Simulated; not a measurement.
# SeNd, revPBE0: a self-consistent calculation at fixed positions

Program: an electronic-structure code (development build), plane waves with its own PAW datasets. The cell is a known structure type with other elements put in, at an estimated volume. It was generated, and needn't be a real material.

## Input

Lengths are in Å, energies in eV and positions fractional. Keys for the starting density, mixing and convergence are left out.

```yaml
crystal:
  lattice:
    - [0.0, 3.009921, 3.009921]
    - [3.009921, 0.0, 3.009921]
    - [3.009921, 3.009921, 0.0]
  atoms:
    - { symbol: Se, position: [0.5, 0.5, 0.5] }
    - { symbol: Nd, position: [0.0, 0.0, 0.0], spin: 3.0 }
kpoints:
  mp_grid: { grid: [5, 5, 5], shift: [0, 0, 0] }
magnetization:
  spin_polarized: true
scf:
  occupations: { method: fermi_dirac, width: 0.0567 }
hamiltonian:
  pseudopotentials: { kind: paw }
  xc: revpbe0
basis:
  ecutwfc: 420
```

## Result

- Free energy: -12815.7581 eV per cell, -6407.8790 eV per atom (its zero depends on the PAW datasets)
- Energy extrapolated to zero smearing: -12815.7573 eV per cell
- Valence electrons: 30
- k-points at the start of the run: 10
- Spin: collinear
- Total spin moment of the cell: about 3.2 μB

Electrons near each atom are the smooth valence density's integral over a sphere (radii in Å: Se 1.40, Nd 1.40). The spheres may overlap, only waves up to 11 Å⁻¹ are summed, and the values aren't ionic charges. The spin moments are the program's own, from other spheres that don't overlap.

| Atom | Electrons | Spin moment, μB |
|---|---|---|
| Se 1 | 15.20 | -0.02 |
| Nd 2 | 11.41 | 3.10 |

Long-wave Fourier components of the smooth valence density, as its integral over the cell times exp(-iG·r), in electrons:

| h k l | d, Å | Re | Im |
|---|---|---|---|
| 0 0 1 | 3.476 | -4.28 | 0.00 |
| 0 1 0 | 3.476 | -4.28 | 0.00 |
| 1 0 0 | 3.476 | -4.28 | 0.00 |
| 1 1 1 | 3.476 | -4.27 | 0.00 |
| 0 1 1 | 3.010 | 17.4 | 0.00 |
| 1 0 1 | 3.010 | 17.4 | 0.00 |
| 1 1 0 | 3.010 | 17.4 | 0.00 |
| 0 1 -1 | 2.128 | 11.9 | 0.00 |
| 1 0 -1 | 2.128 | 11.9 | 0.00 |
| 1 1 2 | 2.128 | 11.9 | 0.00 |
| 1 -1 0 | 2.128 | 11.9 | 0.00 |
| 1 2 1 | 2.128 | 11.9 | 0.00 |
| 2 1 1 | 2.128 | 11.9 | 0.00 |
| 0 1 2 | 1.815 | -4.56 | 0.00 |

This state isn't known to be the ground state. A hybrid can settle in a wrong state on a partly filled d or f shell, so these values are doubtful.
